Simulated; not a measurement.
# Ba2HHgSi2Se8, a composed functional: a self-consistent calculation at fixed positions

Program: an electronic-structure code (development build), plane waves with its own PAW datasets. The cell is a crystal's, with a point defect. It was generated, and needn't be a real material.

## Input

Lengths are in Å, energies in eV and positions fractional. Keys for the starting density, mixing and convergence are left out.

```yaml
crystal:
  lattice:
    - [-10.921911, 0.017045, -0.037105]
    - [0.019373, -5.376829, 3.155456]
    - [0.002664, 5.505431, 3.36771]
  atoms:
    - { symbol: Ba, position: [0.003288, 0.99673, 0.997384] }
    - { symbol: Ba, position: [0.502054, 0.995905, 0.996536] }
    - { symbol: H, position: [0.754214, 0.603317, 0.273617] }
    - { symbol: Hg, position: [0.253509, 0.260012, 0.598882] }
    - { symbol: Si, position: [0.749815, 0.256554, 0.699579] }
    - { symbol: Si, position: [0.249817, 0.693458, 0.259376] }
    - { symbol: Se, position: [0.415125, 0.93199, 0.468228] }
    - { symbol: Se, position: [0.577511, 0.465801, 0.931174] }
    - { symbol: Se, position: [0.082092, 0.924955, 0.468146] }
    - { symbol: Se, position: [0.922676, 0.462237, 0.920268] }
    - { symbol: Se, position: [0.749175, 0.892269, 0.694088] }
    - { symbol: Se, position: [0.250056, 0.699318, 0.893185] }
    - { symbol: Se, position: [0.750555, 0.176388, 0.30164] }
    - { symbol: Se, position: [0.255554, 0.308219, 0.178842] }
kpoints:
  mp_grid: { grid: [2, 4, 3], shift: [0.0, 0.5, 0.0] }
magnetization:
  spin_polarized: false
scf:
  occupations: { method: fermi_dirac }
  lower_state_search: "off"
hamiltonian:
  pseudopotentials: { kind: paw }
  xc: { exchange: r2scan, correlation: pbe }
total_charge: -1
basis:
  ecutwfc: 500
```

## Result

- Free energy: -70873.9082 eV per cell, -5062.4220 eV per atom (its zero depends on the PAW datasets)
- Energy extrapolated to zero smearing: -70873.9076 eV per cell
- Valence electrons: 178
- k-points at the start of the run: 12
- Spin: not polarised

Electrons near each atom are the smooth valence density's integral over a sphere (radii in Å: Ba 1.40, H 0.66, Hg 1.40, Si 1.40, Se 1.40). The spheres may overlap, only waves up to 11 Å⁻¹ are summed, and the values aren't ionic charges.

| Atom | Electrons |
|---|---|
| Ba 1 | 7.39 |
| Ba 2 | 7.41 |
| H 3 | 0.37 |
| Hg 4 | 18.68 |
| Si 5 | 3.48 |
| Si 6 | 3.63 |
| Se 7 | 15.20 |
| Se 8 | 15.08 |
| Se 9 | 15.16 |
| Se 10 | 15.10 |
| Se 11 | 15.12 |
| Se 12 | 15.23 |
| Se 13 | 15.07 |
| Se 14 | 15.25 |

Long-wave Fourier components of the smooth valence density, as its integral over the cell times exp(-iG·r), in electrons:

| h k l | d, Å | Re | Im |
|---|---|---|---|
| 1 0 0 | 10.922 | -0.83 | -19.1 |
| 0 0 1 | 5.691 | 4.36 | 12.4 |
| 0 1 0 | 5.497 | 16.6 | -14.0 |
| 2 0 0 | 5.461 | -35.8 | 1.49 |
| 0 1 -1 | 5.438 | -26.3 | 13.0 |
| 1 0 -1 | 5.056 | 5.93 | 11.1 |
| 1 0 1 | 5.038 | -6.75 | 12.6 |
| 1 -1 0 | 4.925 | -0.21 | 1.19 |
| 1 1 0 | 4.896 | 0.36 | 3.12 |
| 1 -1 1 | 4.874 | -12.6 | 8.84 |
| 1 1 -1 | 4.862 | 12.5 | 9.10 |
| 2 0 -1 | 3.949 | 16.5 | -1.02 |
| 2 0 1 | 3.932 | 16.6 | -1.03 |
| 2 -1 0 | 3.889 | 0.38 | -20.5 |

This state isn't known to be the ground state.
